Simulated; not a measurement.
# Cr2As2, PBE +U: a self-consistent calculation at fixed positions

Program: an electronic-structure code (development build), plane waves with its own PAW datasets. The cell is a known structure type with other elements put in, at an estimated volume. It was generated, and needn't be a real material.

## Input

Lengths are in Å, energies in eV and positions fractional. Keys for the starting density, mixing and convergence are left out.

```yaml
crystal:
  lattice:
    - [5.12863186, 2.56431593, 2.56431593]
    - [2.56431593, 5.12863186, 2.56431593]
    - [2.56431593, 2.56431593, 5.12863186]
  atoms:
    - { symbol: Cr, position: [0.0, 0.0, 0.0], spin: 3.0 }
    - { symbol: Cr, position: [0.5, 0.5, 0.5], spin: 3.0 }
    - { symbol: As, position: [0.25, 0.25, 0.25] }
    - { symbol: As, position: [0.75, 0.75, 0.75] }
kpoints:
  mp_grid: { grid: [6, 6, 6], shift: [0.5, 0.5, 0.5] }
magnetization:
  spin_polarized: true
scf:
  occupations: { method: fermi_dirac, width: 0.0999 }
hamiltonian:
  pseudopotentials: { kind: paw }
  xc: pbe
  hubbard:
    projectors: all-electron-ortho-atomic
    sites: [{ species: Cr, l: d, u_eff: 1.92 }]
basis:
  ecutwfc: 420
```

## Result

- Free energy: -16465.4291 eV per cell, -4116.3573 eV per atom (its zero depends on the PAW datasets)
- Energy extrapolated to zero smearing: -16465.4004 eV per cell
- Valence electrons: 58
- k-points at the start of the run: 28
- Spin: collinear
- Total spin moment of the cell: about 6.1 μB

Electrons near each atom are the smooth valence density's integral over a sphere (radii in Å: Cr 1.40, As 1.40). The spheres may overlap, only waves up to 11 Å⁻¹ are summed, and the values aren't ionic charges. The spin moments are the program's own, from other spheres that don't overlap.

| Atom | Electrons | Spin moment, μB |
|---|---|---|
| Cr 1 | 13.29 | 3.10 |
| Cr 2 | 13.29 | 3.10 |
| As 3 | 14.30 | -0.25 |
| As 4 | 14.30 | -0.25 |

Long-wave Fourier components of the smooth valence density, as the integral over the cell of the density times exp(-iG·r), in electrons:

| h k l | d, Å | Re | Im |
|---|---|---|---|
| 1 0 1 | 2.961 | -1.39 | 0.00 |
| 1 1 0 | 2.961 | -1.39 | 0.00 |
| 0 1 1 | 2.961 | -1.39 | 0.00 |
| 2 2 2 | 2.961 | -1.39 | 0.00 |
| 2 1 1 | 2.564 | 34.7 | 0.00 |
| 1 1 2 | 2.564 | 34.7 | 0.00 |
| 1 2 1 | 2.564 | 34.7 | 0.00 |
| 3 2 3 | 1.813 | 24.7 | 0.00 |
| 0 1 -1 | 1.813 | 24.7 | 0.00 |
| 1 0 -1 | 1.813 | 24.7 | 0.00 |
| 1 -1 0 | 1.813 | 24.7 | 0.00 |
| 3 3 2 | 1.813 | 24.7 | 0.00 |
| 2 3 3 | 1.813 | 24.7 | 0.00 |
| 0 0 2 | 1.546 | -1.00 | 0.00 |

This state isn't known to be the ground state.
